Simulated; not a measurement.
# O4Ir2, r2SCAN50: a self-consistent calculation at fixed positions

Program: an electronic-structure code (development build), plane waves with its own PAW datasets. The cell is a known structure type with other elements put in, then strained and with its atoms displaced. It was generated, and needn't be a real material.

## Input

Lengths are in Å, energies in eV and positions fractional. Keys for the starting density, mixing and convergence are left out.

```yaml
crystal:
  lattice:
    - [4.454219, 0.000878, -0.027157]
    - [0.000878, 4.493777, 0.010412]
    - [-0.019207, 0.007363, 3.159304]
  atoms:
    - { symbol: O, position: [0.319995, 0.325637, 0.011733] }
    - { symbol: O, position: [0.174102, 0.829187, 0.49203] }
    - { symbol: O, position: [0.687826, 0.688208, 0.977456] }
    - { symbol: O, position: [0.792855, 0.194559, 0.506942] }
    - { symbol: Ir, position: [0.00572, 0.006751, 0.01038] }
    - { symbol: Ir, position: [0.504164, 0.496205, 0.520945] }
kpoints:
  mp_grid: { grid: [3, 3, 4], shift: [0, 0, 0] }
magnetization:
  spin_polarized: false
scf:
  occupations: { method: fermi_dirac }
hamiltonian:
  pseudopotentials: { kind: paw }
  xc: r2scan50
basis:
  ecutwfc: 500
```

## Result

The hybrid ran on the mesh above. Its free energy and density were then corrected to a 4×4×6 mesh, by adding the change that an r2SCAN run showed between the two meshes.

- Free energy: -26146.5355 eV per cell, -4357.7559 eV per atom (its zero depends on the PAW datasets)
- Valence electrons: 58
- k-points at the start of the run: 19
- Spin: not polarised

Electrons near each atom are the smooth valence density's integral over a sphere (radii in Å: O 0.95, Ir 1.40). The spheres may overlap, only waves up to 11 Å⁻¹ are summed, and the values aren't ionic charges.

| Atom | Electrons |
|---|---|
| O 1 | 5.90 |
| O 2 | 5.89 |
| O 3 | 5.86 |
| O 4 | 5.86 |
| Ir 5 | 16.63 |
| Ir 6 | 16.70 |

Long-wave Fourier components of the smooth valence density, as the integral over the cell of the density times exp(-iG·r), in electrons:

| h k l | d, Å | Re | Im |
|---|---|---|---|
| 0 1 0 | 4.494 | 0.00 | -0.97 |
| 1 0 0 | 4.454 | -0.33 | 0.34 |
| 1 1 0 | 3.164 | 23.4 | -0.14 |
| 1 -1 0 | 3.163 | 23.1 | -1.45 |
| 0 0 1 | 3.159 | 0.23 | 0.94 |
| 1 0 -1 | 2.592 | 11.7 | 1.00 |
| 0 1 1 | 2.590 | 9.59 | -1.58 |
| 0 1 -1 | 2.579 | 10.4 | 1.88 |
| 1 0 1 | 2.562 | 9.18 | -2.49 |
| 1 -1 -1 | 2.248 | 12.0 | 0.77 |
| 0 2 0 | 2.247 | 4.75 | 0.84 |
| 1 1 -1 | 2.242 | -11.7 | -0.58 |
| 1 1 1 | 2.230 | -10.8 | -0.16 |
| 2 0 0 | 2.227 | 4.05 | -1.67 |

This state isn't known to be the ground state.
